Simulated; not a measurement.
# Mn8Er4, BLYP: a self-consistent calculation at fixed positions

Program: an electronic-structure code (development build), plane waves with its own PAW datasets. The cell matches entry 1528197 of the Crystallography Open Database, at 1.001 times its volume per atom.

## Input

Lengths are in Å, energies in eV and positions fractional. Keys for the starting density, mixing and convergence are left out.

```yaml
crystal:
  lattice:
    - [2.641185, 4.574666, 0.0]
    - [-2.641185, 4.574666, 0.0]
    - [0.0, 0.0, 8.623236]
  atoms:
    - { symbol: Mn, position: [0.0, 0.0, 0.0] }
    - { symbol: Mn, position: [0.0, 0.0, 0.5] }
    - { symbol: Mn, position: [0.833, 0.833, 0.25] }
    - { symbol: Mn, position: [0.167, 0.666, 0.75] }
    - { symbol: Mn, position: [0.334, 0.833, 0.25] }
    - { symbol: Mn, position: [0.167, 0.167, 0.75] }
    - { symbol: Mn, position: [0.833, 0.334, 0.25] }
    - { symbol: Mn, position: [0.666, 0.167, 0.75] }
    - { symbol: Er, position: [0.3333, 0.3334, 0.063] }
    - { symbol: Er, position: [0.6666, 0.6667, 0.563] }
    - { symbol: Er, position: [0.3333, 0.3334, 0.437] }
    - { symbol: Er, position: [0.6667, 0.6667, 0.937] }
kpoints:
  mp_grid: { grid: [4, 4, 2], shift: [0.0, 0.0, 0.5] }
magnetization:
  spin_polarized: false
scf:
  occupations: { method: cold, width: 0.0469 }
  lower_state_search: "off"
hamiltonian:
  pseudopotentials: { kind: paw }
  xc: blyp
basis:
  ecutwfc: 420
```

## Result

- Free energy: -79679.6655 eV per cell, -6639.9721 eV per atom (its zero depends on the PAW datasets)
- Energy extrapolated to zero smearing: -79679.6669 eV per cell
- Valence electrons: 208
- k-points at the start of the run: 10
- Spin: not polarised

Electrons near each atom are the smooth valence density's integral over a sphere (radii in Å: Mn 1.40, Er 1.40). The spheres may overlap, only waves up to 11 Å⁻¹ are summed, and the values aren't ionic charges.

| Atom | Electrons |
|---|---|
| Mn 1 | 14.52 |
| Mn 2 | 14.52 |
| Mn 3 | 14.52 |
| Mn 4 | 14.52 |
| Mn 5 | 14.52 |
| Mn 6 | 14.52 |
| Mn 7 | 14.52 |
| Mn 8 | 14.52 |
| Er 9 | 20.14 |
| Er 10 | 20.14 |
| Er 11 | 20.14 |
| Er 12 | 20.14 |

Long-wave Fourier components of the smooth valence density, as its integral over the cell times exp(-iG·r), in electrons:

| h k l | d, Å | Re | Im |
|---|---|---|---|
| 0 1 0 | 4.575 | 1.92 | 0.01 |
| 1 0 0 | 4.575 | 1.93 | -0.01 |
| 1 1 0 | 4.575 | 1.93 | 0.01 |
| 0 0 2 | 4.312 | -0.39 | 0.00 |
| 0 1 1 | 4.041 | -1.71 | 0.01 |
| 0 1 -1 | 4.041 | 1.71 | -0.01 |
| 1 0 1 | 4.041 | -1.70 | 0.00 |
| 1 0 -1 | 4.041 | 1.72 | 0.01 |
| 1 1 1 | 4.041 | 1.70 | 0.00 |
| 1 1 -1 | 4.041 | -1.72 | 0.01 |
| 0 1 2 | 3.138 | -10.1 | 0.01 |
| 0 1 -2 | 3.138 | -10.1 | 0.01 |
| 1 0 2 | 3.138 | -10.1 | 0.00 |
| 1 0 -2 | 3.138 | -10.1 | -0.01 |

This state isn't known to be the ground state.
